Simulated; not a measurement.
# Zn4Tm4, PBE: a self-consistent calculation at fixed positions

Program: an electronic-structure code (development build), plane waves with its own PAW datasets. The cell is strained, with displaced atoms. It was generated, and needn't be a real material.

## Input

Lengths are in Å, energies in eV and positions fractional. Keys for the starting density, mixing and convergence are left out.

```yaml
crystal:
  lattice:
    - [6.914374, -0.008787, 0.003261]
    - [-0.008787, 6.91094, 0.007828]
    - [0.001631, 0.003914, 3.444906]
  atoms:
    - { symbol: Zn, position: [0.236961, 0.262232, 0.465651] }
    - { symbol: Zn, position: [0.252002, 0.755906, 0.506606] }
    - { symbol: Zn, position: [0.734978, 0.239734, 0.488333] }
    - { symbol: Zn, position: [0.740478, 0.757665, 0.480365] }
    - { symbol: Tm, position: [0.996309, 0.989859, 0.009882] }
    - { symbol: Tm, position: [0.003441, 0.504715, 0.974835] }
    - { symbol: Tm, position: [0.49361, 0.982242, 0.969833] }
    - { symbol: Tm, position: [0.511007, 0.488857, 0.032603] }
kpoints:
  mp_grid: { grid: [3, 3, 5], shift: [0.5, 0.5, 0.0] }
magnetization:
  spin_polarized: false
scf:
  occupations: { method: fermi_dirac }
  lower_state_search: "off"
hamiltonian:
  pseudopotentials: { kind: paw }
  xc: pbe
basis:
  ecutwfc: 420
```

## Result

- Free energy: -64924.0086 eV per cell, -8115.5011 eV per atom (its zero depends on the PAW datasets)
- Energy extrapolated to zero smearing: -64923.3305 eV per cell
- Valence electrons: 140
- k-points at the start of the run: 23
- Spin: not polarised

Electrons near each atom are the smooth valence density's integral over a sphere (radii in Å: Zn 1.40, Tm 1.40). The spheres may overlap, only waves up to 11 Å⁻¹ are summed, and the values aren't ionic charges.

| Atom | Electrons |
|---|---|
| Zn 1 | 11.30 |
| Zn 2 | 11.33 |
| Zn 3 | 11.30 |
| Zn 4 | 11.36 |
| Tm 5 | 20.95 |
| Tm 6 | 20.92 |
| Tm 7 | 20.96 |
| Tm 8 | 20.96 |

Long-wave Fourier components of the smooth valence density, as its integral over the cell times exp(-iG·r), in electrons:

| h k l | d, Å | Re | Im |
|---|---|---|---|
| 1 0 0 | 6.914 | -0.89 | 0.61 |
| 0 1 0 | 6.911 | 0.70 | 2.88 |
| 1 -1 0 | 4.894 | -0.34 | -0.06 |
| 1 1 0 | 4.882 | 0.03 | 0.71 |
| 2 0 0 | 3.457 | 31.7 | -5.01 |
| 0 2 0 | 3.455 | 31.0 | 9.11 |
| 0 0 1 | 3.445 | 30.9 | -2.01 |
| 2 -1 0 | 3.095 | 1.93 | 2.95 |
| 1 -2 0 | 3.094 | -0.99 | 5.04 |
| 2 1 0 | 3.089 | -3.14 | 6.82 |
| 1 2 0 | 3.088 | 3.32 | -4.03 |
| 0 1 1 | 3.086 | -2.85 | 4.77 |
| 1 0 1 | 3.085 | 1.81 | 2.12 |
| 1 0 -1 | 3.082 | 0.54 | -1.34 |

This state isn't known to be the ground state.
